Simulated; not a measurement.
# P4Ca2Zn4, a composed functional: a self-consistent calculation at fixed positions

Program: an electronic-structure code (development build), plane waves with its own PAW datasets. The cell is a slab in vacuum. It was generated, and needn't be a real material.

## Input

Lengths are in Å, energies in eV and positions fractional. Keys for the starting density, mixing and convergence are left out.

```yaml
crystal:
  lattice:
    - [6.817973, 0.0, 0.0]
    - [-0.104194, -6.700537, 0.0]
    - [0.0, 0.0, 14.00011]
  atoms:
    - { symbol: P, position: [0.558852, 0.271123, 0.067471] }
    - { symbol: P, position: [0.096558, 0.251985, 0.233532] }
    - { symbol: P, position: [0.914596, 0.735236, 0.065646] }
    - { symbol: P, position: [0.403218, 0.761802, 0.204423] }
    - { symbol: Ca, position: [0.276203, 0.971934, 0.082236] }
    - { symbol: Ca, position: [0.754214, 0.967655, 0.19175] }
    - { symbol: Zn, position: [0.582625, 0.619411, 0.070986] }
    - { symbol: Zn, position: [0.117977, 0.633477, 0.220887] }
    - { symbol: Zn, position: [0.922386, 0.36659, 0.075827] }
    - { symbol: Zn, position: [0.414927, 0.369247, 0.206956] }
kpoints:
  mp_grid: { grid: [3, 3, 1], shift: [0.0, 0.5, 0.0] }
magnetization:
  spin_polarized: false
scf:
  occupations: { method: fermi_dirac }
  lower_state_search: "off"
hamiltonian:
  pseudopotentials: { kind: paw }
  xc:
    exchange: { pbe: { weight: 1.0, kappa: 0.953, mu: 0.139 } }
    correlation: { pbe: { weight: 1.0, beta: 0.0782 } }
basis:
  ecutwfc: 420
```

## Result

- Free energy: -19672.3180 eV per cell, -1967.2318 eV per atom (its zero depends on the PAW datasets)
- Energy extrapolated to zero smearing: -19672.3171 eV per cell
- Valence electrons: 88
- k-points at the start of the run: 5
- Spin: not polarised

Electrons near each atom are the smooth valence density's integral over a sphere (radii in Å: P 1.39, Ca 1.40, Zn 1.40). The spheres may overlap, only waves up to 11 Å⁻¹ are summed, and the values aren't ionic charges.

| Atom | Electrons |
|---|---|
| P 1 | 4.55 |
| P 2 | 4.36 |
| P 3 | 4.47 |
| P 4 | 4.80 |
| Ca 5 | 8.64 |
| Ca 6 | 8.51 |
| Zn 7 | 11.38 |
| Zn 8 | 11.37 |
| Zn 9 | 11.08 |
| Zn 10 | 11.36 |

Long-wave Fourier components of the smooth valence density, as its integral over the cell times exp(-iG·r), in electrons:

| h k l | d, Å | Re | Im |
|---|---|---|---|
| 0 0 1 | 14.000 | 48.8 | -60.4 |
| 0 0 2 | 7.000 | -10.5 | -50.1 |
| 1 0 0 | 6.817 | -2.64 | -3.43 |
| 0 1 0 | 6.700 | -14.2 | 2.65 |
| 1 0 1 | 6.129 | -10.3 | 6.21 |
| 1 0 -1 | 6.129 | 4.42 | 3.58 |
| 0 1 1 | 6.044 | -5.68 | 10.9 |
| 0 1 -1 | 6.044 | -9.39 | -7.88 |
| 1 0 2 | 4.884 | 1.00 | 16.9 |
| 1 0 -2 | 4.884 | -3.22 | 9.72 |
| 0 1 2 | 4.840 | 2.76 | 5.70 |
| 0 1 -2 | 4.840 | -0.21 | -6.95 |
| 1 -1 0 | 4.816 | -0.41 | 1.21 |
| 1 1 0 | 4.742 | 0.92 | 0.41 |

This state isn't known to be the ground state.
